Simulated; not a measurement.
# SeNd, HSE06: a self-consistent calculation at fixed positions

Program: an electronic-structure code (development build), plane waves with its own PAW datasets. The cell is a known structure type with other elements put in, at an estimated volume. It was generated, and needn't be a real material.

## Input

Lengths are in Å, energies in eV and positions fractional. Keys for the starting density, mixing and convergence are left out.

```yaml
crystal:
  lattice:
    - [0.0, 3.07665, 3.07665]
    - [3.07665, 0.0, 3.07665]
    - [3.07665, 3.07665, 0.0]
  atoms:
    - { symbol: Se, position: [0.5, 0.5, 0.5] }
    - { symbol: Nd, position: [0.0, 0.0, 0.0] }
kpoints:
  mp_grid: { grid: [3, 3, 3], shift: [0, 0, 0] }
magnetization:
  spin_polarized: false
scf:
  occupations: { method: fermi_dirac, width: 0.0681 }
hamiltonian:
  pseudopotentials: { kind: paw }
  xc: hse06
basis:
  ecutwfc: 420
```

## Result

The hybrid ran on the mesh above. Its free energy and density were then corrected to a 5×5×5 mesh, by adding the change that a PBE run showed between the two meshes.

- Free energy: -12805.0951 eV per cell, -6402.5475 eV per atom (its zero depends on the PAW datasets)
- Valence electrons: 30
- Spin: not polarised

Electrons near each atom are the smooth valence density's integral over a sphere (radii in Å: Se 1.40, Nd 1.40). The spheres may overlap, only waves up to 11 Å⁻¹ are summed, and the values aren't ionic charges.

| Atom | Electrons |
|---|---|
| Se 1 | 15.17 |
| Nd 2 | 11.51 |

Long-wave Fourier components of the smooth valence density, as its integral over the cell times exp(-iG·r), in electrons:

| h k l | d, Å | Re | Im |
|---|---|---|---|
| 0 0 1 | 3.553 | -4.16 | 0.00 |
| 0 1 0 | 3.553 | -4.16 | 0.00 |
| 1 0 0 | 3.553 | -4.17 | 0.00 |
| 1 1 1 | 3.553 | -4.15 | 0.00 |
| 0 1 1 | 3.077 | 17.9 | 0.00 |
| 1 0 1 | 3.077 | 17.9 | 0.00 |
| 1 1 0 | 3.077 | 17.9 | 0.00 |
| 0 1 -1 | 2.175 | 12.4 | 0.00 |
| 1 0 -1 | 2.175 | 12.4 | 0.00 |
| 1 1 2 | 2.175 | 12.4 | 0.00 |
| 1 2 1 | 2.175 | 12.4 | 0.00 |
| 1 -1 0 | 2.175 | 12.4 | 0.00 |
| 2 1 1 | 2.175 | 12.4 | 0.00 |
| 0 1 2 | 1.855 | -4.46 | 0.00 |

A later search on this cell and these settings reached a lower state, so the state above isn't the ground state.
